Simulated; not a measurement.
# Os2Tl4, r2SCAN: a self-consistent calculation at fixed positions

Program: an electronic-structure code (development build), plane waves with its own PAW datasets. The cell is a known structure type with other elements put in, then strained and with its atoms displaced. It was generated, and needn't be a real material.

## Input

Lengths are in Å, energies in eV and positions fractional. Keys for the starting density, mixing and convergence are left out.

```yaml
crystal:
  lattice:
    - [6.172139, -0.007906, -0.019463]
    - [-0.008899, 6.91188, -0.054201]
    - [-0.010519, -0.026025, 3.352614]
  atoms:
    - { symbol: Os, position: [0.010991, 0.998468, 0.9787] }
    - { symbol: Os, position: [0.498163, 0.496293, 0.504561] }
    - { symbol: Tl, position: [0.193049, 0.368328, 0.009287] }
    - { symbol: Tl, position: [0.825752, 0.646704, 0.982042] }
    - { symbol: Tl, position: [0.693574, 0.14874, 0.499093] }
    - { symbol: Tl, position: [0.315808, 0.868374, 0.492174] }
kpoints:
  mp_grid: { grid: [3, 3, 5], shift: [0.5, 0.0, 0.0] }
magnetization:
  spin_polarized: false
scf:
  occupations: { method: fermi_dirac }
  lower_state_search: "off"
hamiltonian:
  pseudopotentials: { kind: paw }
  xc: r2scan
basis:
  ecutwfc: 500
```

## Result

- Free energy: -68623.5291 eV per cell, -11437.2548 eV per atom (its zero depends on the PAW datasets)
- Energy extrapolated to zero smearing: -68623.4485 eV per cell
- Valence electrons: 84
- k-points at the start of the run: 23
- Spin: not polarised

Electrons near each atom are the smooth valence density's integral over a sphere (radii in Å: Os 1.40, Tl 1.40). The spheres may overlap, only waves up to 11 Å⁻¹ are summed, and the values aren't ionic charges.

| Atom | Electrons |
|---|---|
| Os 1 | 14.81 |
| Os 2 | 14.78 |
| Tl 3 | 11.45 |
| Tl 4 | 11.40 |
| Tl 5 | 11.41 |
| Tl 6 | 11.44 |

Long-wave Fourier components of the smooth valence density, as its integral over the cell times exp(-iG·r), in electrons:

| h k l | d, Å | Re | Im |
|---|---|---|---|
| 0 1 0 | 6.911 | -0.11 | -0.29 |
| 1 0 0 | 6.172 | 0.62 | -1.41 |
| 1 -1 0 | 4.610 | 15.2 | -1.68 |
| 1 1 0 | 4.598 | 15.7 | 0.90 |
| 0 2 0 | 3.456 | 14.9 | 1.31 |
| 0 0 1 | 3.352 | -0.13 | 1.65 |
| 2 0 0 | 3.086 | -1.03 | 0.65 |
| 0 1 -1 | 3.035 | 1.28 | 0.69 |
| 1 -2 0 | 3.019 | -25.1 | -1.87 |
| 1 2 0 | 3.012 | 24.8 | -4.60 |
| 0 1 1 | 2.998 | -0.15 | 1.70 |
| 1 0 -1 | 2.954 | 29.7 | -2.33 |
| 1 0 1 | 2.938 | 27.1 | 0.28 |
| 2 -1 0 | 2.821 | 13.8 | -2.17 |

This state isn't known to be the ground state.
